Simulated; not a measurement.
# B3VSm, PBE: a self-consistent calculation at fixed positions

Program: an electronic-structure code (development build), plane waves with its own PAW datasets. The cell is a known structure type with other elements put in, at an estimated volume. It was generated, and needn't be a real material.

## Input

Lengths are in Å, energies in eV and positions fractional. Keys for the starting density, mixing and convergence are left out.

```yaml
crystal:
  lattice:
    - [3.85156356, 0.0, 0.0]
    - [0.0, 3.85156356, 0.0]
    - [0.0, 0.0, 3.85156356]
  atoms:
    - { symbol: B, position: [0.5, 0.5, 0.0] }
    - { symbol: B, position: [0.0, 0.5, 0.5] }
    - { symbol: B, position: [0.5, 0.0, 0.5] }
    - { symbol: V, position: [0.5, 0.5, 0.5], spin: 3.03 }
    - { symbol: Sm, position: [0.0, 0.0, 0.0], spin: 0.0 }
kpoints:
  mp_grid: { grid: [5, 5, 5], shift: [0.0, 0.0, 0.0] }
magnetization:
  spin_polarized: true
scf:
  occupations: { method: fermi_dirac }
hamiltonian:
  pseudopotentials: { kind: paw }
  xc: pbe
basis:
  ecutwfc: 420
```

## Result

- Free energy: -11622.8325 eV per cell, -2324.5665 eV per atom (its zero depends on the PAW datasets)
- Energy extrapolated to zero smearing: -11622.7153 eV per cell
- Valence electrons: 38
- k-points at the start of the run: 63 (the crystal's symmetry wasn't imposed)
- Spin: collinear
- Total spin moment of the cell: about 5.4 μB

Electrons near each atom are the smooth valence density's integral over a sphere (radii in Å: B 1.15, V 1.40, Sm 1.40). The spheres may overlap, only waves up to 11 Å⁻¹ are summed, and the values aren't ionic charges. The spin moments are the program's own, from other spheres that don't overlap.

| Atom | Electrons | Spin moment, μB |
|---|---|---|
| B 1 | 2.96 | 0.00 |
| B 2 | 2.97 | 0.00 |
| B 3 | 2.96 | 0.00 |
| V 4 | 13.93 | -0.02 |
| Sm 5 | 13.90 | 5.20 |

Long-wave Fourier components of the smooth valence density, as its integral over the cell times exp(-iG·r), in electrons:

| h k l | d, Å | Re | Im |
|---|---|---|---|
| 0 0 1 | 3.852 | -1.03 | 0.00 |
| 0 1 0 | 3.852 | -1.03 | 0.00 |
| 1 0 0 | 3.852 | -1.03 | 0.00 |
| 0 1 1 | 2.724 | 14.5 | 0.00 |
| 0 1 -1 | 2.724 | 14.5 | 0.00 |
| 1 0 1 | 2.724 | 14.5 | 0.00 |
| 1 0 -1 | 2.724 | 14.5 | 0.00 |
| 1 1 0 | 2.724 | 14.5 | 0.00 |
| 1 -1 0 | 2.724 | 14.5 | 0.00 |
| 1 1 1 | 2.224 | 1.71 | 0.00 |
| 1 1 -1 | 2.224 | 1.71 | 0.00 |
| 1 -1 1 | 2.224 | 1.71 | 0.00 |
| 1 -1 -1 | 2.224 | 1.71 | 0.00 |
| 0 0 2 | 1.926 | 11.3 | 0.00 |

This state isn't known to be the ground state. An open f shell has many self-consistent states, and a run often ends in a higher one.
